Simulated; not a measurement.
# Au2SrB2, r2SCAN: a self-consistent calculation at fixed positions

Program: an electronic-structure code (development build), plane waves with its own PAW datasets. The cell is a known structure type with other elements put in, then strained and with its atoms displaced. It was generated, and needn't be a real material.

## Input

Lengths are in Å, energies in eV and positions fractional. Keys for the starting density, mixing and convergence are left out.

```yaml
crystal:
  lattice:
    - [0.00271, 4.119609, 0.001793]
    - [4.118105, 0.00271, -0.001847]
    - [2.062551, 2.059079, -4.776844]
  atoms:
    - { symbol: Au, position: [0.748807, 0.222946, 0.494749] }
    - { symbol: Au, position: [0.227908, 0.715797, 0.500813] }
    - { symbol: Sr, position: [0.987419, 0.976003, 0.996319] }
    - { symbol: B, position: [0.366087, 0.395585, 0.255784] }
    - { symbol: B, position: [0.656876, 0.606422, 0.717253] }
kpoints:
  mp_grid: { grid: [5, 5, 4], shift: [0.0, 0.0, 0.0] }
magnetization:
  spin_polarized: false
scf:
  occupations: { method: tetrahedron }
  lower_state_search: "off"
hamiltonian:
  pseudopotentials: { kind: paw }
  xc: r2scan
basis:
  ecutwfc: 500
```

## Result

- Free energy: -30193.7024 eV per cell, -6038.7405 eV per atom (its zero depends on the PAW datasets)
- Valence electrons: 54
- k-points at the start of the run: 51
- Spin: not polarised

Electrons near each atom are the smooth valence density's integral over a sphere (radii in Å: Au 1.40, Sr 1.40, B 1.15). The spheres may overlap, only waves up to 11 Å⁻¹ are summed, and the values aren't ionic charges.

| Atom | Electrons |
|---|---|
| Au 1 | 18.12 |
| Au 2 | 18.17 |
| Sr 3 | 8.13 |
| B 4 | 2.53 |
| B 5 | 2.59 |

Long-wave Fourier components of the smooth valence density, as its integral over the cell times exp(-iG·r), in electrons:

| h k l | d, Å | Re | Im |
|---|---|---|---|
| 0 0 1 | 4.777 | -24.5 | -0.31 |
| 1 0 0 | 3.784 | 5.46 | 0.77 |
| 0 1 1 | 3.783 | 4.01 | 0.89 |
| 1 0 1 | 3.782 | 1.98 | 0.45 |
| 0 1 0 | 3.780 | 2.34 | 0.78 |
| 1 1 1 | 2.914 | -15.1 | -5.19 |
| 1 -1 0 | 2.911 | -15.8 | 2.24 |
| 1 0 -1 | 2.521 | 3.47 | -0.15 |
| 0 1 2 | 2.520 | 5.46 | 1.03 |
| 1 0 2 | 2.518 | 5.50 | 0.65 |
| 0 1 -1 | 2.518 | 5.61 | 0.50 |
| 1 1 2 | 2.488 | 21.5 | 6.55 |
| 1 1 0 | 2.488 | 22.0 | 5.88 |
| 1 -1 -1 | 2.487 | 22.0 | -2.81 |

This state isn't known to be the ground state.
